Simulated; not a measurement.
# Ag2Li4Pb2, PBE: a self-consistent calculation at fixed positions

Program: an electronic-structure code (development build), plane waves with its own PAW datasets. The cell is strained, with displaced atoms. It was generated, and needn't be a real material.

## Input

Lengths are in Å, energies in eV and positions fractional. Keys for the starting density, mixing and convergence are left out.

```yaml
crystal:
  lattice:
    - [-3.389842, 6.755987, 3.384597]
    - [3.239471, -0.004193, 3.242613]
    - [3.299548, 3.364982, -0.06427]
  atoms:
    - { symbol: Ag, position: [0.374003, 0.163102, 0.727811] }
    - { symbol: Ag, position: [0.886068, 0.672802, 0.693211] }
    - { symbol: Li, position: [0.130466, 0.378413, 0.253971] }
    - { symbol: Li, position: [0.617179, 0.864507, 0.241205] }
    - { symbol: Pb, position: [0.004427, 0.006303, 0.991718] }
    - { symbol: Pb, position: [0.504313, 0.5265, 0.973345] }
    - { symbol: Li, position: [0.253728, 0.776059, 0.492952] }
    - { symbol: Li, position: [0.745672, 0.236112, 0.532117] }
kpoints:
  mp_grid: { grid: [3, 5, 5], shift: [0.0, 0.0, 0.5] }
magnetization:
  spin_polarized: false
scf:
  occupations: { method: fermi_dirac }
  lower_state_search: "off"
hamiltonian:
  pseudopotentials: { kind: paw }
  xc: pbe
basis:
  ecutwfc: 420
```

## Result

- Free energy: -39814.6564 eV per cell, -4976.8320 eV per atom (its zero depends on the PAW datasets)
- Energy extrapolated to zero smearing: -39814.6129 eV per cell
- Valence electrons: 78
- k-points at the start of the run: 38
- Spin: not polarised

Electrons near each atom are the smooth valence density's integral over a sphere (radii in Å: Ag 1.40, Li 1.40, Pb 1.40). The spheres may overlap, only waves up to 11 Å⁻¹ are summed, and the values aren't ionic charges.

| Atom | Electrons |
|---|---|
| Ag 1 | 18.11 |
| Ag 2 | 18.11 |
| Li 3 | 2.69 |
| Li 4 | 2.70 |
| Pb 5 | 12.15 |
| Pb 6 | 12.15 |
| Li 7 | 2.64 |
| Li 8 | 2.63 |

Long-wave Fourier components of the smooth valence density, as the integral over the cell of the density times exp(-iG·r), in electrons:

| h k l | d, Å | Re | Im |
|---|---|---|---|
| 1 0 0 | 7.811 | 0.63 | -1.16 |
| 1 0 1 | 4.061 | -1.74 | -2.63 |
| 0 1 0 | 3.952 | 1.31 | 1.76 |
| 0 1 1 | 3.946 | 1.83 | -1.30 |
| 2 0 0 | 3.906 | 16.6 | 24.1 |
| 0 0 1 | 3.889 | 7.36 | 26.6 |
| 1 -1 0 | 3.794 | 21.2 | -22.9 |
| 1 1 1 | 3.788 | 12.5 | -24.8 |
| 2 0 1 | 3.373 | -10.1 | -4.54 |
| 1 1 0 | 3.308 | -9.41 | 5.59 |
| 1 -1 -1 | 3.305 | -10.3 | 0.28 |
| 1 0 -1 | 3.095 | -2.64 | -0.91 |
| 2 -1 0 | 3.047 | -0.77 | -2.05 |
| 2 1 1 | 3.044 | 0.72 | -0.31 |

This state isn't known to be the ground state.
